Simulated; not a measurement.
# IrNi2Li3O6, PBE: a self-consistent calculation at fixed positions

Program: an electronic-structure code (development build), plane waves with its own PAW datasets. The cell is a known structure type with other elements put in, at an estimated volume. It was generated, and needn't be a real material.

## Input

Lengths are in Å, energies in eV and positions fractional. Keys for the starting density, mixing and convergence are left out.

```yaml
crystal:
  lattice:
    - [2.46803689, 4.26360578, 0.0]
    - [2.46803689, -4.26360578, 0.0]
    - [1.69192301, 0.0, -4.66116763]
  atoms:
    - { symbol: Ir, position: [0.0, 0.0, 0.0], spin: 1.0 }
    - { symbol: Ni, position: [0.66744, 0.33256, 0.0], spin: 2.0 }
    - { symbol: Ni, position: [0.33256, 0.66744, 0.0], spin: 2.0 }
    - { symbol: Li, position: [0.5, 0.5, 0.5] }
    - { symbol: Li, position: [0.8322, 0.1678, 0.5] }
    - { symbol: Li, position: [0.1678, 0.8322, 0.5] }
    - { symbol: O, position: [0.6362, 0.9292, 0.2153] }
    - { symbol: O, position: [0.0708, 0.3638, 0.7847] }
    - { symbol: O, position: [0.3638, 0.0708, 0.7847] }
    - { symbol: O, position: [0.9292, 0.6362, 0.2153] }
    - { symbol: O, position: [0.7788, 0.7788, 0.7946] }
    - { symbol: O, position: [0.2212, 0.2212, 0.2054] }
kpoints:
  mp_grid: { grid: [5, 5, 4], shift: [0.0, 0.0, 0.0] }
magnetization:
  spin_polarized: true
scf:
  occupations: { method: fermi_dirac, width: 0.0128 }
hamiltonian:
  pseudopotentials: { kind: paw }
  xc: pbe
basis:
  ecutwfc: 420
```

## Result

- Free energy: -27626.7997 eV per cell, -2302.2333 eV per atom (its zero depends on the PAW datasets)
- Energy extrapolated to zero smearing: -27626.7991 eV per cell
- Valence electrons: 98
- k-points at the start of the run: 33
- Spin: collinear
- Total spin moment of the cell: about 2.0 μB

Electrons near each atom are the smooth valence density's integral over a sphere (radii in Å: Ir 1.40, Ni 1.38, Li 1.40, O 0.95). The spheres may overlap, only waves up to 11 Å⁻¹ are summed, and the values aren't ionic charges. The spin moments are the program's own, from other spheres that don't overlap.

| Atom | Electrons | Spin moment, μB |
|---|---|---|
| Ir 1 | 19.59 | -0.46 |
| Ni 2 | 18.20 | 1.28 |
| Ni 3 | 18.20 | 1.28 |
| Li 4 | 3.42 | 0.00 |
| Li 5 | 3.38 | 0.00 |
| Li 6 | 3.38 | 0.00 |
| O 7 | 5.96 | 0.04 |
| O 8 | 5.96 | 0.04 |
| O 9 | 5.96 | 0.04 |
| O 10 | 5.96 | 0.04 |
| O 11 | 5.99 | 0.02 |
| O 12 | 5.99 | 0.02 |

Long-wave Fourier components of the smooth valence density, as its integral over the cell times exp(-iG·r), in electrons:

| h k l | d, Å | Re | Im |
|---|---|---|---|
| 0 0 1 | 4.661 | 45.2 | 0.00 |
| 1 -1 0 | 4.264 | 1.75 | 0.00 |
| 0 1 0 | 4.076 | 1.57 | 0.00 |
| 1 0 0 | 4.076 | 1.57 | 0.00 |
| 0 1 1 | 3.659 | 0.05 | 0.00 |
| 1 0 1 | 3.659 | 0.05 | 0.00 |
| 1 -1 1 | 3.146 | -2.39 | 0.00 |
| 1 -1 -1 | 3.146 | -2.39 | 0.00 |
| 0 1 -1 | 2.694 | -4.90 | 0.00 |
| 1 0 -1 | 2.694 | -4.90 | 0.00 |
| 1 1 1 | 2.434 | 25.4 | 0.00 |
| 1 -2 0 | 2.424 | 25.4 | 0.00 |
| 2 -1 0 | 2.424 | 25.4 | 0.00 |
| 0 1 2 | 2.349 | -7.32 | 0.00 |

This state isn't known to be the ground state.
